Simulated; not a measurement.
# KAg2PS4, PBE: a self-consistent calculation at fixed positions

Program: an electronic-structure code (development build), plane waves with its own PAW datasets. The cell matches entry 1509658 of the Crystallography Open Database, at 0.973 times its volume per atom.

## Input

Lengths are in Å, energies in eV and positions fractional. Keys for the starting density, mixing and convergence are left out.

```yaml
crystal:
  lattice:
    - [-3.293462, 3.293462, 4.047672]
    - [3.293462, -3.293462, 4.047672]
    - [3.293462, 3.293462, -4.047672]
  atoms:
    - { symbol: K, position: [0.5, 0.5, 0.0] }
    - { symbol: Ag, position: [0.75, 0.25, 0.5] }
    - { symbol: Ag, position: [0.25, 0.75, 0.5] }
    - { symbol: P, position: [0.0, 0.0, 0.0] }
    - { symbol: S, position: [0.32111, 0.32111, 0.36262] }
    - { symbol: S, position: [0.67889, 0.04151, 0.0] }
    - { symbol: S, position: [0.95849, 0.95849, 0.63738] }
    - { symbol: S, position: [0.04151, 0.67889, 0.0] }
kpoints:
  mp_grid: { grid: [4, 4, 4], shift: [0.0, 0.0, 0.0] }
magnetization:
  spin_polarized: false
scf:
  occupations: { method: fermi_dirac, width: 0.049 }
  lower_state_search: "off"
hamiltonian:
  pseudopotentials: { kind: paw }
  xc: pbe
basis:
  ecutwfc: 420
```

## Result

- Free energy: -21086.5825 eV per cell, -2635.8228 eV per atom (its zero depends on the PAW datasets)
- Energy extrapolated to zero smearing: -21086.5825 eV per cell
- Valence electrons: 76
- k-points at the start of the run: 13
- Spin: not polarised

Electrons near each atom are the smooth valence density's integral over a sphere (radii in Å: K 1.40, Ag 1.40, P 1.39, S 1.32). The spheres may overlap, only waves up to 11 Å⁻¹ are summed, and the values aren't ionic charges.

| Atom | Electrons |
|---|---|
| K 1 | 7.85 |
| Ag 2 | 18.02 |
| Ag 3 | 18.02 |
| P 4 | 5.67 |
| S 5 | 5.52 |
| S 6 | 5.52 |
| S 7 | 5.52 |
| S 8 | 5.52 |

Long-wave Fourier components of the smooth valence density, as its integral over the cell times exp(-iG·r), in electrons:

| h k l | d, Å | Re | Im |
|---|---|---|---|
| 0 1 0 | 5.109 | 1.16 | 0.00 |
| 0 1 -1 | 5.109 | 1.16 | 0.00 |
| 1 0 0 | 5.109 | 1.16 | 0.00 |
| 1 0 -1 | 5.109 | 1.16 | 0.00 |
| 0 0 1 | 4.658 | -18.8 | 0.00 |
| 1 -1 0 | 4.658 | -18.8 | 0.00 |
| 1 1 -1 | 4.048 | -23.7 | 0.00 |
| 1 -1 1 | 3.293 | 26.5 | 0.00 |
| 1 -1 -1 | 3.293 | 26.5 | 0.00 |
| 0 2 -1 | 3.055 | 32.0 | -8.77 |
| 1 1 0 | 3.055 | 32.0 | 8.77 |
| 1 1 -2 | 3.055 | 32.0 | 8.77 |
| 2 0 -1 | 3.055 | 32.0 | -8.77 |
| 0 1 1 | 2.768 | -4.90 | 4.93 |

This state isn't known to be the ground state.
